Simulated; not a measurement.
# Lu6Sb2Fe, a composed functional +U: a self-consistent calculation at fixed positions

Program: an electronic-structure code (development build), plane waves with its own PAW datasets. The cell is strained, with displaced atoms. It was generated, and needn't be a real material.

## Input

Lengths are in Å, energies in eV and positions fractional. Keys for the starting density, mixing and convergence are left out.

```yaml
crystal:
  lattice:
    - [7.933924, -0.145847, 0.072616]
    - [-4.093269, 6.981921, -0.01462]
    - [0.037405, 0.0129, 4.19132]
  atoms:
    - { symbol: Lu, position: [0.601042, 0.995594, 0.435357] }
    - { symbol: Lu, position: [0.398374, 0.369312, 0.531786] }
    - { symbol: Lu, position: [0.981664, 0.577197, 0.485631] }
    - { symbol: Sb, position: [0.309516, 0.667746, 0.992659] }
    - { symbol: Sb, position: [0.676826, 0.347898, 0.986616] }
    - { symbol: Lu, position: [0.24105, 0.033983, 0.967823] }
    - { symbol: Lu, position: [0.737749, 0.755881, 0.990386] }
    - { symbol: Lu, position: [0.991323, 0.214022, 0.990689] }
    - { symbol: Fe, position: [0.955769, 0.980609, 0.526632] }
kpoints:
  mp_grid: { grid: [3, 3, 4], shift: [0.5, 0.5, 0.5] }
magnetization:
  spin_polarized: false
scf:
  occupations: { method: fermi_dirac }
  lower_state_search: "off"
hamiltonian:
  pseudopotentials: { kind: paw }
  xc:
    exchange: { pbe: { weight: 1.0, kappa: 0.98, mu: 0.2749 } }
    correlation: lyp
  hubbard: { projectors: atomic, sites: [{ species: Fe, l: d, u_eff: 6.99 }] }
basis:
  ecutwfc: 420
```

## Result

- Free energy: -106374.8712 eV per cell, -11819.4301 eV per atom (its zero depends on the PAW datasets)
- Energy extrapolated to zero smearing: -106374.7459 eV per cell
- Valence electrons: 196
- k-points at the start of the run: 18
- Spin: not polarised

Electrons near each atom are the smooth valence density's integral over a sphere (radii in Å: Lu 1.40, Sb 1.40, Fe 1.40). The spheres may overlap, only waves up to 11 Å⁻¹ are summed, and the values aren't ionic charges.

| Atom | Electrons |
|---|---|
| Lu 1 | 22.86 |
| Lu 2 | 22.89 |
| Lu 3 | 22.84 |
| Sb 4 | 13.32 |
| Sb 5 | 13.42 |
| Lu 6 | 22.98 |
| Lu 7 | 23.01 |
| Lu 8 | 23.04 |
| Fe 9 | 15.82 |

Eigenvalues of the Hubbard occupation matrices (for one spin):

- Fe 9 3d: 0.51 0.65 0.85 0.92 0.93

Long-wave Fourier components of the smooth valence density, as its integral over the cell times exp(-iG·r), in electrons:

| h k l | d, Å | Re | Im |
|---|---|---|---|
| 1 -1 0 | 6.988 | 18.5 | 1.10 |
| 0 1 0 | 6.905 | 16.1 | -7.23 |
| 1 0 0 | 6.770 | 12.0 | 7.41 |
| 0 0 1 | 4.191 | 10.8 | 4.43 |
| 1 -2 0 | 4.046 | 12.4 | 21.0 |
| 2 -1 0 | 3.965 | -14.1 | 0.61 |
| 1 1 0 | 3.919 | -15.9 | 3.67 |
| 1 -1 1 | 3.614 | 21.1 | 18.1 |
| 1 0 1 | 3.594 | 16.7 | 0.12 |
| 0 1 1 | 3.593 | 16.0 | -3.29 |
| 1 -1 -1 | 3.574 | 7.37 | -11.4 |
| 0 1 -1 | 3.572 | 6.89 | 2.90 |
| 1 0 -1 | 3.534 | -0.31 | -7.94 |
| 2 -2 0 | 3.494 | 17.6 | -4.07 |

A later search on this cell and these settings reached a state 54 meV per atom lower, so the state above isn't the ground state.
